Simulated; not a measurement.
# P8B4Ce2, PBE: a self-consistent calculation at fixed positions

Program: an electronic-structure code (development build), plane waves with its own PAW datasets. The cell is a known structure type with other elements put in, then strained and with its atoms displaced. It was generated, and needn't be a real material.

## Input

Lengths are in Å, energies in eV and positions fractional. Keys for the starting density, mixing and convergence are left out.

```yaml
crystal:
  lattice:
    - [5.919208, 3.520595, -0.064099]
    - [6.039517, -3.722006, -0.027672]
    - [1.840242, -0.002559, -5.605398]
  atoms:
    - { symbol: P, position: [0.499204, 0.79763, 0.018084] }
    - { symbol: P, position: [0.206246, 0.502314, 0.484136] }
    - { symbol: P, position: [0.497841, 0.240838, 0.960674] }
    - { symbol: P, position: [0.838171, 0.490716, 0.472499] }
    - { symbol: B, position: [0.92892, 0.705466, 0.370361] }
    - { symbol: B, position: [0.280423, 0.10844, 0.100096] }
    - { symbol: B, position: [0.068764, 0.293381, 0.659192] }
    - { symbol: B, position: [0.706208, 0.925302, 0.874181] }
    - { symbol: Ce, position: [0.357469, 0.658505, 0.717143] }
    - { symbol: Ce, position: [0.635459, 0.33288, 0.26163] }
    - { symbol: P, position: [0.940487, 0.759547, 0.038544] }
    - { symbol: P, position: [0.20161, 0.061163, 0.451231] }
    - { symbol: P, position: [0.04806, 0.230097, 0.963879] }
    - { symbol: P, position: [0.754578, 0.9638, 0.49933] }
kpoints:
  mp_grid: { grid: [3, 3, 3], shift: [0.0, 0.5, 0.5] }
magnetization:
  spin_polarized: false
scf:
  occupations: { method: fermi_dirac }
  lower_state_search: "off"
hamiltonian:
  pseudopotentials: { kind: paw }
  xc: pbe
basis:
  ecutwfc: 420
```

## Result

- Free energy: -19819.1705 eV per cell, -1415.6550 eV per atom (its zero depends on the PAW datasets)
- Energy extrapolated to zero smearing: -19819.0333 eV per cell
- Valence electrons: 76
- k-points at the start of the run: 14
- Spin: not polarised

Electrons near each atom are the smooth valence density's integral over a sphere (radii in Å: P 1.39, B 1.15, Ce 1.40). The spheres may overlap, only waves up to 11 Å⁻¹ are summed, and the values aren't ionic charges.

| Atom | Electrons |
|---|---|
| P 1 | 4.71 |
| P 2 | 4.95 |
| P 3 | 4.81 |
| P 4 | 5.02 |
| B 5 | 3.56 |
| B 6 | 3.33 |
| B 7 | 3.43 |
| B 8 | 3.12 |
| Ce 9 | 9.47 |
| Ce 10 | 9.61 |
| P 11 | 4.85 |
| P 12 | 4.63 |
| P 13 | 5.22 |
| P 14 | 4.79 |

Long-wave Fourier components of the smooth valence density, as its integral over the cell times exp(-iG·r), in electrons:

| h k l | d, Å | Re | Im |
|---|---|---|---|
| 0 1 0 | 6.199 | -5.17 | -1.69 |
| 1 0 0 | 6.005 | -4.52 | -0.36 |
| 1 1 0 | 5.664 | 3.95 | 1.44 |
| 0 0 1 | 5.591 | -1.87 | -1.35 |
| 1 1 1 | 4.823 | -0.15 | -0.40 |
| 0 1 1 | 4.543 | -2.28 | -1.13 |
| 1 0 1 | 4.512 | 4.33 | -0.02 |
| 0 1 -1 | 3.847 | 13.2 | -0.97 |
| 1 0 -1 | 3.771 | -13.1 | 1.01 |
| 1 -1 0 | 3.620 | -0.89 | 0.92 |
| 1 1 -1 | 3.464 | -3.24 | -0.74 |
| 1 2 0 | 3.397 | -9.90 | -1.42 |
| 1 2 1 | 3.354 | -13.7 | -1.98 |
| 2 1 0 | 3.301 | -15.2 | -2.56 |

This state isn't known to be the ground state.
